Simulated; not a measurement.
# PbRu, r2SCAN: a self-consistent calculation at fixed positions

Program: an electronic-structure code (development build), plane waves with its own PAW datasets. The cell is a known structure type with other elements put in, then strained and with its atoms displaced. It was generated, and needn't be a real material.

## Input

Lengths are in Å, energies in eV and positions fractional. Keys for the starting density, mixing and convergence are left out.

```yaml
crystal:
  lattice:
    - [3.41408, 0.003301, 0.023985]
    - [0.003301, 3.3699, 0.028206]
    - [0.023985, 0.028206, 3.532899]
  atoms:
    - { symbol: Pb, position: [0.031564, 0.137113, 0.996931] }
    - { symbol: Ru, position: [0.537102, 0.561169, 0.417012] }
kpoints:
  mp_grid: { grid: [5, 5, 5], shift: [0.5, 0.5, 0.0] }
magnetization:
  spin_polarized: false
scf:
  occupations: { method: fermi_dirac }
  lower_state_search: "off"
hamiltonian:
  pseudopotentials: { kind: paw }
  xc: r2scan
basis:
  ecutwfc: 500
```

## Result

- Free energy: -17810.2729 eV per cell, -8905.1365 eV per atom (its zero depends on the PAW datasets)
- Energy extrapolated to zero smearing: -17810.2593 eV per cell
- Valence electrons: 30
- k-points at the start of the run: 63
- Spin: not polarised

Electrons near each atom are the smooth valence density's integral over a sphere (radii in Å: Pb 1.40, Ru 1.40). The spheres may overlap, only waves up to 11 Å⁻¹ are summed, and the values aren't ionic charges.

| Atom | Electrons |
|---|---|
| Pb 1 | 12.15 |
| Ru 2 | 14.99 |

Long-wave Fourier components of the smooth valence density, as its integral over the cell times exp(-iG·r), in electrons:

| h k l | d, Å | Re | Im |
|---|---|---|---|
| 0 0 1 | 3.532 | -0.85 | -5.37 |
| 1 0 0 | 3.414 | -2.20 | 0.83 |
| 0 1 0 | 3.370 | -4.45 | -2.38 |
| 1 0 1 | 2.472 | 13.4 | 1.20 |
| 0 1 1 | 2.458 | 11.7 | -3.27 |
| 1 0 -1 | 2.438 | 11.3 | -6.57 |
| 0 1 -1 | 2.418 | 8.38 | -10.5 |
| 1 1 0 | 2.400 | 8.98 | -9.35 |
| 1 -1 0 | 2.396 | 12.0 | 4.62 |
| 1 1 1 | 2.005 | -3.61 | -3.16 |
| 1 -1 -1 | 1.985 | -1.95 | 4.61 |
| 1 -1 1 | 1.981 | -1.20 | -0.90 |
| 1 1 -1 | 1.966 | -0.40 | 1.46 |
| 0 0 2 | 1.766 | 5.66 | 4.08 |

This state isn't known to be the ground state.
